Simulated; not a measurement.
# Cs2Sb4Cu2, PBE: a self-consistent calculation at fixed positions

Program: an electronic-structure code (development build), plane waves with its own PAW datasets. The cell is a known structure type with other elements put in, then strained and with its atoms displaced. It was generated, and needn't be a real material.

## Input

Lengths are in Å, energies in eV and positions fractional. Keys for the starting density, mixing and convergence are left out.

```yaml
crystal:
  lattice:
    - [4.509292, 0.102049, 0.099967]
    - [0.102049, 4.469337, -0.038181]
    - [0.234618, -0.08961, 11.066088]
  atoms:
    - { symbol: Cs, position: [0.230202, 0.253518, 0.260118] }
    - { symbol: Cs, position: [0.798032, 0.750615, 0.746904] }
    - { symbol: Sb, position: [0.234358, 0.24503, 0.655043] }
    - { symbol: Sb, position: [0.783134, 0.741477, 0.335195] }
    - { symbol: Sb, position: [0.765048, 0.277121, 0.511633] }
    - { symbol: Sb, position: [0.201202, 0.784781, 0.49559] }
    - { symbol: Cu, position: [0.740397, 0.286551, 0.013315] }
    - { symbol: Cu, position: [0.240459, 0.752472, 0.004757] }
kpoints:
  mp_grid: { grid: [4, 4, 2], shift: [0.5, 0.0, 0.0] }
magnetization:
  spin_polarized: false
scf:
  occupations: { method: fermi_dirac }
  lower_state_search: "off"
hamiltonian:
  pseudopotentials: { kind: paw }
  xc: pbe
basis:
  ecutwfc: 420
```

## Result

- Free energy: -50521.5021 eV per cell, -6315.1878 eV per atom (its zero depends on the PAW datasets)
- Energy extrapolated to zero smearing: -50521.4206 eV per cell
- Valence electrons: 116
- k-points at the start of the run: 16
- Spin: not polarised

Electrons near each atom are the smooth valence density's integral over a sphere (radii in Å: Cs 1.40, Sb 1.40, Cu 1.40). The spheres may overlap, only waves up to 11 Å⁻¹ are summed, and the values aren't ionic charges.

| Atom | Electrons |
|---|---|
| Cs 1 | 6.80 |
| Cs 2 | 6.81 |
| Sb 3 | 13.33 |
| Sb 4 | 13.26 |
| Sb 5 | 13.36 |
| Sb 6 | 13.40 |
| Cu 7 | 18.00 |
| Cu 8 | 18.00 |

Long-wave Fourier components of the smooth valence density, as its integral over the cell times exp(-iG·r), in electrons:

| h k l | d, Å | Re | Im |
|---|---|---|---|
| 0 0 1 | 11.057 | -7.39 | -1.93 |
| 0 0 2 | 5.528 | 36.4 | -5.19 |
| 1 0 0 | 4.503 | 10.3 | 0.12 |
| 0 1 0 | 4.465 | -3.35 | 0.34 |
| 1 0 1 | 4.236 | 2.40 | 0.22 |
| 0 1 -1 | 4.167 | -13.0 | 0.33 |
| 0 1 1 | 4.115 | 5.27 | 2.33 |
| 1 0 -1 | 4.107 | -15.0 | 0.56 |
| 0 0 3 | 3.686 | 32.3 | -2.11 |
| 1 0 2 | 3.569 | -12.7 | 0.25 |
| 0 1 -2 | 3.505 | 18.3 | -0.73 |
| 0 1 2 | 3.443 | -23.2 | -0.31 |
| 1 0 -2 | 3.418 | 14.3 | -1.77 |
| 1 1 0 | 3.246 | 23.0 | -2.60 |

This state isn't known to be the ground state.
